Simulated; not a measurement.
# Ge2Mn2La, r2SCAN: a self-consistent calculation at fixed positions

Program: an electronic-structure code (development build), plane waves with its own PAW datasets. The cell is a known structure type with other elements put in, at an estimated volume. It was generated, and needn't be a real material.

## Input

Lengths are in Å, energies in eV and positions fractional. Keys for the starting density, mixing and convergence are left out.

```yaml
crystal:
  lattice:
    - [0.0, 4.241815, 0.0]
    - [4.241815, 0.0, 0.0]
    - [2.120908, 2.120908, -5.533687]
  atoms:
    - { symbol: Ge, position: [0.381, 0.381, 0.238] }
    - { symbol: Ge, position: [0.619, 0.619, 0.762] }
    - { symbol: Mn, position: [0.75, 0.25, 0.5] }
    - { symbol: Mn, position: [0.25, 0.75, 0.5] }
    - { symbol: La, position: [0.0, 0.0, 0.0] }
kpoints:
  mp_grid: { grid: [5, 5, 3], shift: [0.5, 0.5, 0.0] }
magnetization:
  spin_polarized: false
scf:
  occupations: { method: fermi_dirac }
  lower_state_search: "off"
hamiltonian:
  pseudopotentials: { kind: paw }
  xc: r2scan
basis:
  ecutwfc: 500
```

## Result

- Free energy: -22678.2956 eV per cell, -4535.6591 eV per atom (its zero depends on the PAW datasets)
- Energy extrapolated to zero smearing: -22678.1532 eV per cell
- Valence electrons: 69
- k-points at the start of the run: 24
- Spin: not polarised

Electrons near each atom are the smooth valence density's integral over a sphere (radii in Å: Ge 1.40, Mn 1.40, La 1.40). The spheres may overlap, only waves up to 11 Å⁻¹ are summed, and the values aren't ionic charges.

| Atom | Electrons |
|---|---|
| Ge 1 | 13.15 |
| Ge 2 | 13.15 |
| Mn 3 | 14.35 |
| Mn 4 | 14.35 |
| La 5 | 8.17 |

Long-wave Fourier components of the smooth valence density, as its integral over the cell times exp(-iG·r), in electrons:

| h k l | d, Å | Re | Im |
|---|---|---|---|
| 0 0 1 | 5.534 | -17.1 | 0.00 |
| 0 1 0 | 3.961 | -10.4 | 0.00 |
| 0 1 1 | 3.961 | -10.4 | 0.00 |
| 1 0 0 | 3.961 | -10.4 | 0.00 |
| 1 0 1 | 3.961 | -10.4 | 0.00 |
| 1 1 1 | 2.999 | 2.54 | 0.00 |
| 1 -1 0 | 2.999 | 2.54 | 0.00 |
| 0 1 2 | 2.784 | 15.0 | 0.00 |
| 0 1 -1 | 2.784 | 15.0 | 0.00 |
| 1 0 2 | 2.784 | 15.0 | 0.00 |
| 1 0 -1 | 2.784 | 15.0 | 0.00 |
| 0 0 2 | 2.767 | 4.66 | 0.00 |
| 1 1 0 | 2.637 | 23.4 | 0.00 |
| 1 1 2 | 2.637 | 23.4 | 0.00 |

This state isn't known to be the ground state.
